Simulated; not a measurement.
# Sb3Ti2Cu, r2SCAN: a self-consistent calculation at fixed positions

Program: an electronic-structure code (development build), plane waves with its own PAW datasets. The cell is a slab in vacuum. It was generated, and needn't be a real material.

## Input

Lengths are in Å, energies in eV and positions fractional. Keys for the starting density, mixing and convergence are left out.

```yaml
crystal:
  lattice:
    - [3.832074, 0.0, 0.0]
    - [-0.021503, -3.80389, 0.0]
    - [0.0, 0.0, 23.23034326]
  atoms:
    - { symbol: Sb, position: [0.457709, 0.003114, 0.52644827] }
    - { symbol: Sb, position: [0.980235, 0.405001, 0.60651286] }
    - { symbol: Ti, position: [0.480562, 0.954723, 0.63409925], spin: 1.0 }
    - { symbol: Ti, position: [0.025591, 0.422067, 0.47261671], spin: 1.0 }
    - { symbol: Sb, position: [0.411221, 0.488936, 0.36590075] }
    - { symbol: Cu, position: [0.074205, 0.937679, 0.39081682], spin: 1.0 }
kpoints:
  mp_grid: { grid: [5, 5, 1], shift: [0.5, 0.0, 0.0] }
magnetization:
  spin_polarized: true
scf:
  occupations: { method: fermi_dirac, width: 0.0988 }
hamiltonian:
  pseudopotentials: { kind: paw }
  xc: r2scan
efield:
  axis: 3
  dipole_correction: true
  amplitude: -0.191
basis:
  ecutwfc: 500
```

## Result

- Free energy: -31135.5397 eV per cell, -5189.2566 eV per atom (its zero depends on the PAW datasets)
- Energy extrapolated to zero smearing: -31135.4639 eV per cell
- Valence electrons: 88
- k-points at the start of the run: 13
- Spin: collinear
- Total spin moment of the cell: about 0.7 μB

Electrons near each atom are the smooth valence density's integral over a sphere (radii in Å: Sb 1.40, Ti 1.40, Cu 1.40). The spheres may overlap, only waves up to 11 Å⁻¹ are summed, and the values aren't ionic charges. The spin moments are the program's own, from other spheres that don't overlap.

| Atom | Electrons | Spin moment, μB |
|---|---|---|
| Sb 1 | 13.35 | -0.02 |
| Sb 2 | 13.33 | -0.04 |
| Ti 3 | 10.93 | 0.46 |
| Ti 4 | 10.72 | 0.11 |
| Sb 5 | 13.23 | 0.00 |
| Cu 6 | 18.78 | 0.00 |

Long-wave Fourier components of the smooth valence density, as its integral over the cell times exp(-iG·r), in electrons:

| h k l | d, Å | Re | Im |
|---|---|---|---|
| 0 0 1 | 23.230 | -70.4 | -4.55 |
| 0 0 2 | 11.615 | 28.5 | 6.26 |
| 0 0 3 | 7.743 | 12.8 | -4.03 |
| 0 0 4 | 5.808 | -32.0 | -0.86 |
| 0 0 5 | 4.646 | 23.8 | 5.74 |
| 0 0 6 | 3.872 | 0.65 | -8.27 |
| 1 0 0 | 3.832 | 5.52 | -16.8 |
| 0 1 0 | 3.804 | 6.67 | -2.45 |
| 1 0 1 | 3.781 | -14.4 | 7.87 |
| 1 0 -1 | 3.781 | 2.72 | 18.3 |
| 0 1 1 | 3.754 | -1.45 | 5.06 |
| 0 1 -1 | 3.754 | -10.6 | 0.87 |
| 1 0 2 | 3.639 | 17.4 | 5.11 |
| 1 0 -2 | 3.639 | -6.94 | -13.6 |

This state isn't known to be the ground state.
